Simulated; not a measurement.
# LaTi2S4, a composed functional: a self-consistent calculation at fixed positions

Program: an electronic-structure code (development build), plane waves with its own PAW datasets. The cell is a known structure type with other elements put in, at an estimated volume. It was generated, and needn't be a real material.

## Input

Lengths are in Å, energies in eV and positions fractional. Keys for the starting density, mixing and convergence are left out.

```yaml
crystal:
  lattice:
    - [0.0, 3.654575, 0.0]
    - [6.329847, 0.0, 0.0]
    - [-3.153833, 1.827287, -6.352165]
  atoms:
    - { symbol: La, position: [0.0, 0.0, 0.0] }
    - { symbol: Ti, position: [0.25, 0.75, 0.5] }
    - { symbol: Ti, position: [0.75, 0.25, 0.5] }
    - { symbol: S, position: [0.375, 0.95833, 0.25] }
    - { symbol: S, position: [0.625, 0.04167, 0.75] }
    - { symbol: S, position: [0.875, 0.45833, 0.25] }
    - { symbol: S, position: [0.125, 0.54167, 0.75] }
kpoints:
  mp_grid: { grid: [5, 3, 3], shift: [0.0, 0.0, 0.5] }
magnetization:
  spin_polarized: false
scf:
  occupations: { method: gaussian, width: 0.0119 }
  lower_state_search: "off"
hamiltonian:
  pseudopotentials: { kind: paw }
  xc:
    exchange: { pbe: { weight: 1.0, kappa: 0.846, mu: 0.2331 } }
    correlation: pbe
basis:
  ecutwfc: 420
```

## Result

- Free energy: -14901.9635 eV per cell, -2128.8519 eV per atom (its zero depends on the PAW datasets)
- Energy extrapolated to zero smearing: -14901.9631 eV per cell
- Valence electrons: 59
- k-points at the start of the run: 23
- Spin: not polarised

Electrons near each atom are the smooth valence density's integral over a sphere (radii in Å: La 1.40, Ti 1.40, S 1.32). The spheres may overlap, only waves up to 11 Å⁻¹ are summed, and the values aren't ionic charges.

| Atom | Electrons |
|---|---|
| La 1 | 8.58 |
| Ti 2 | 10.65 |
| Ti 3 | 10.65 |
| S 4 | 5.51 |
| S 5 | 5.51 |
| S 6 | 5.36 |
| S 7 | 5.36 |

Long-wave Fourier components of the smooth valence density, as its integral over the cell times exp(-iG·r), in electrons:

| h k l | d, Å | Re | Im |
|---|---|---|---|
| 0 0 1 | 6.352 | -12.3 | 0.00 |
| 0 1 0 | 5.670 | 7.90 | 0.00 |
| 0 1 -1 | 5.662 | 8.01 | 0.00 |
| 0 1 1 | 3.523 | 5.05 | 0.00 |
| 0 1 -2 | 3.517 | 5.01 | 0.00 |
| 1 0 0 | 3.512 | 5.17 | 0.00 |
| 1 0 1 | 3.512 | 5.17 | 0.00 |
| 0 0 2 | 3.176 | 7.66 | 0.00 |
| 1 1 0 | 3.165 | 13.8 | 0.00 |
| 1 -1 1 | 3.165 | 13.8 | 0.00 |
| 0 2 -1 | 3.165 | 13.9 | 0.00 |
| 0 2 0 | 2.835 | -1.74 | 0.00 |
| 1 1 1 | 2.834 | -18.4 | 0.00 |
| 1 -1 0 | 2.834 | -18.4 | 0.00 |

This state isn't known to be the ground state.
